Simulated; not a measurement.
# CeH, PBE: a self-consistent calculation at fixed positions

Program: an electronic-structure code (development build), plane waves with its own PAW datasets. The system is an isolated atom, molecule or cluster in a periodic box.

## Input

Lengths are in Å, energies in eV and positions fractional. Keys for the starting density, mixing and convergence are left out.

```yaml
crystal:
  lattice:
    - [8.691539, 0.0, 0.0]
    - [0.0, 10.607653, 0.0]
    - [0.0, 0.0, 10.576608]
  atoms:
    - { symbol: Ce, position: [0.641536, 0.922059, 0.00812] }
    - { symbol: H, position: [0.767207, 0.807507, 0.870728] }
kpoints:
  mp_grid: { grid: [1, 1, 1], shift: [0.0, 0.0, 0.0] }
magnetization:
  spin_polarized: false
scf:
  occupations: { method: fermi_dirac }
  lower_state_search: "off"
hamiltonian:
  pseudopotentials: { kind: paw }
  xc: pbe
basis:
  ecutwfc: 420
```

## Result

- Free energy: -6587.3593 eV per cell, -3293.6797 eV per atom (its zero depends on the PAW datasets)
- Energy extrapolated to zero smearing: -6587.0792 eV per cell
- Valence electrons: 13
- k-points at the start of the run: 1
- Spin: not polarised

Electrons near each atom are the smooth valence density's integral over a sphere (radii in Å: Ce 1.40, H 0.66). The spheres may overlap, only waves up to 11 Å⁻¹ are summed, and the values aren't ionic charges.

| Atom | Electrons |
|---|---|
| Ce 1 | 9.23 |
| H 2 | 0.62 |

Long-wave Fourier components of the smooth valence density, as its integral over the cell times exp(-iG·r), in electrons:

| h k l | d, Å | Re | Im |
|---|---|---|---|
| 0 1 0 | 10.608 | 9.79 | 6.13 |
| 0 0 1 | 10.577 | 11.4 | 0.34 |
| 1 0 0 | 8.691 | -6.20 | 9.04 |
| 0 1 1 | 7.490 | 8.31 | 5.17 |
| 0 1 -1 | 7.490 | 9.38 | 5.42 |
| 1 1 0 | 6.723 | -9.54 | 4.12 |
| 1 -1 0 | 6.723 | -0.63 | 9.40 |
| 1 0 1 | 6.715 | -6.19 | 8.34 |
| 1 0 -1 | 6.715 | -5.29 | 7.61 |
| 1 1 1 | 5.674 | -8.75 | 3.31 |
| 1 1 -1 | 5.674 | -8.33 | 4.03 |
| 1 -1 1 | 5.674 | -0.63 | 9.43 |
| 1 -1 -1 | 5.674 | -1.20 | 7.78 |
| 0 2 0 | 5.304 | 3.76 | 7.60 |

This state isn't known to be the ground state.
